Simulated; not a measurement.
# Rh3Pa, r2SCAN with spin-orbit coupling: a self-consistent calculation at fixed positions

Program: an electronic-structure code (development build), plane waves with its own PAW datasets. The cell is a known structure type with other elements put in, at an estimated volume. It was generated, and needn't be a real material.

## Input

Lengths are in Å, energies in eV and positions fractional. Keys for the starting density, mixing and convergence are left out.

```yaml
crystal:
  lattice:
    - [4.021032, 0.0, 0.0]
    - [0.0, 4.021032, 0.0]
    - [0.0, 0.0, 4.021032]
  atoms:
    - { symbol: Rh, position: [0.0, 0.5, 0.5], spin: 1, spin_axis: [0.0, 0.0, 1.0] }
    - { symbol: Rh, position: [0.5, 0.0, 0.5], spin: 1, spin_axis: [0.0, 0.0, 1.0] }
    - { symbol: Rh, position: [0.5, 0.5, 0.0], spin: 1, spin_axis: [0.0, 0.0, 1.0] }
    - { symbol: Pa, position: [0.0, 0.0, 0.0] }
kpoints:
  mp_grid: { grid: [5, 5, 5], shift: [0.0, 0.0, 0.0] }
magnetization:
  noncollinear: true
  spin_orbit: true
scf:
  occupations: { method: fermi_dirac }
hamiltonian:
  pseudopotentials: { kind: paw_fr }
  xc: r2scan
basis:
  ecutwfc: 500
```

## Result

- Free energy: -32856.2178 eV per cell, -8214.0545 eV per atom (its zero depends on the PAW datasets)
- Energy extrapolated to zero smearing: -32856.1607 eV per cell
- Valence electrons: 64
- k-points at the start of the run: 18
- Spin: spinor wavefunctions, with every site's spin moment under 0.01 μB

Electrons near each atom are the smooth valence density's integral over a sphere (radii in Å: Rh 1.40, Pa 1.40). The spheres may overlap, only waves up to 11 Å⁻¹ are summed, and the values aren't ionic charges.

| Atom | Electrons |
|---|---|
| Rh 1 | 16.48 |
| Rh 2 | 16.48 |
| Rh 3 | 16.48 |
| Pa 4 | 9.90 |

Long-wave Fourier components of the smooth valence density, as its integral over the cell times exp(-iG·r), in electrons:

| h k l | d, Å | Re | Im |
|---|---|---|---|
| 0 0 1 | 4.021 | -5.91 | 0.00 |
| 0 1 0 | 4.021 | -5.91 | 0.00 |
| 1 0 0 | 4.021 | -5.91 | 0.00 |
| 0 1 1 | 2.843 | -6.05 | 0.00 |
| 0 1 -1 | 2.843 | -6.05 | 0.00 |
| 1 0 1 | 2.843 | -6.05 | 0.00 |
| 1 0 -1 | 2.843 | -6.05 | 0.00 |
| 1 1 0 | 2.843 | -6.05 | 0.00 |
| 1 -1 0 | 2.843 | -6.05 | 0.00 |
| 1 1 1 | 2.321 | 27.1 | 0.00 |
| 1 1 -1 | 2.321 | 27.1 | 0.00 |
| 1 -1 1 | 2.321 | 27.1 | 0.00 |
| 1 -1 -1 | 2.321 | 27.1 | 0.00 |
| 0 0 2 | 2.010 | 21.7 | 0.00 |

This state isn't known to be the ground state.
